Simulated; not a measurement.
# VF3K, HSE06: a self-consistent calculation at fixed positions

Program: an electronic-structure code (development build), plane waves with its own PAW datasets. The cell is strained, with displaced atoms. It was generated, and needn't be a real material.

## Input

Lengths are in Å, energies in eV and positions fractional. Keys for the starting density, mixing and convergence are left out.

```yaml
crystal:
  lattice:
    - [4.09668, 0.049762, 0.013949]
    - [0.049762, 4.168536, -0.011608]
    - [0.013949, -0.011608, 4.262592]
  atoms:
    - { symbol: V, position: [0.507632, 0.524809, 0.512229], spin: 2.0 }
    - { symbol: F, position: [0.5093, 0.473148, 0.998902] }
    - { symbol: F, position: [0.966211, 0.532079, 0.542846] }
    - { symbol: F, position: [0.483223, 0.975266, 0.515776] }
    - { symbol: K, position: [0.022915, 0.020519, 0.003163] }
kpoints:
  mp_grid: { grid: [3, 3, 3], shift: [0, 0, 0] }
magnetization:
  spin_polarized: true
scf:
  occupations: { method: fermi_dirac, width: 0.0103 }
hamiltonian:
  pseudopotentials: { kind: paw }
  xc: hse06
basis:
  ecutwfc: 420
```

## Result

The hybrid ran on the mesh above. Its free energy and density were then corrected to a 5×4×4 mesh, by adding the change that a PBE run showed between the two meshes.

- Free energy: -6880.4680 eV per cell, -1376.0936 eV per atom (its zero depends on the PAW datasets)
- Valence electrons: 43
- k-points at the start of the run: 14
- Spin: collinear
- Total spin moment of the cell: about 3.0 μB

Electrons near each atom are the smooth valence density's integral over a sphere (radii in Å: V 1.40, F 0.96, K 1.40). The spheres may overlap, only waves up to 11 Å⁻¹ are summed, and the values aren't ionic charges. The spin moments are the program's own, from other spheres that don't overlap.

| Atom | Electrons | Spin moment, μB |
|---|---|---|
| V 1 | 12.53 | 2.08 |
| F 2 | 6.76 | 0.02 |
| F 3 | 6.80 | 0.03 |
| F 4 | 6.80 | 0.03 |
| K 5 | 7.82 | 0.00 |

Long-wave Fourier components of the smooth valence density, as its integral over the cell times exp(-iG·r), in electrons:

| h k l | d, Å | Re | Im |
|---|---|---|---|
| 0 0 1 | 4.263 | -9.65 | 3.01 |
| 0 1 0 | 4.168 | -9.69 | 1.91 |
| 1 0 0 | 4.096 | -10.0 | 0.59 |
| 0 1 -1 | 2.988 | 8.05 | -3.15 |
| 0 1 1 | 2.972 | 7.03 | -6.48 |
| 1 0 1 | 2.963 | 7.69 | -1.22 |
| 1 1 0 | 2.957 | 7.58 | -3.92 |
| 1 0 -1 | 2.943 | 8.23 | -1.46 |
| 1 -1 0 | 2.887 | 7.90 | -2.34 |
| 1 1 1 | 2.431 | 11.2 | 0.97 |
| 1 1 -1 | 2.429 | 10.7 | 3.47 |
| 1 -1 1 | 2.400 | 11.0 | -1.43 |
| 1 -1 -1 | 2.381 | 10.0 | 0.85 |
| 0 0 2 | 2.131 | 21.7 | -4.07 |

This state isn't known to be the ground state. A hybrid can settle in a wrong state on a partly filled d or f shell, so these values are doubtful.
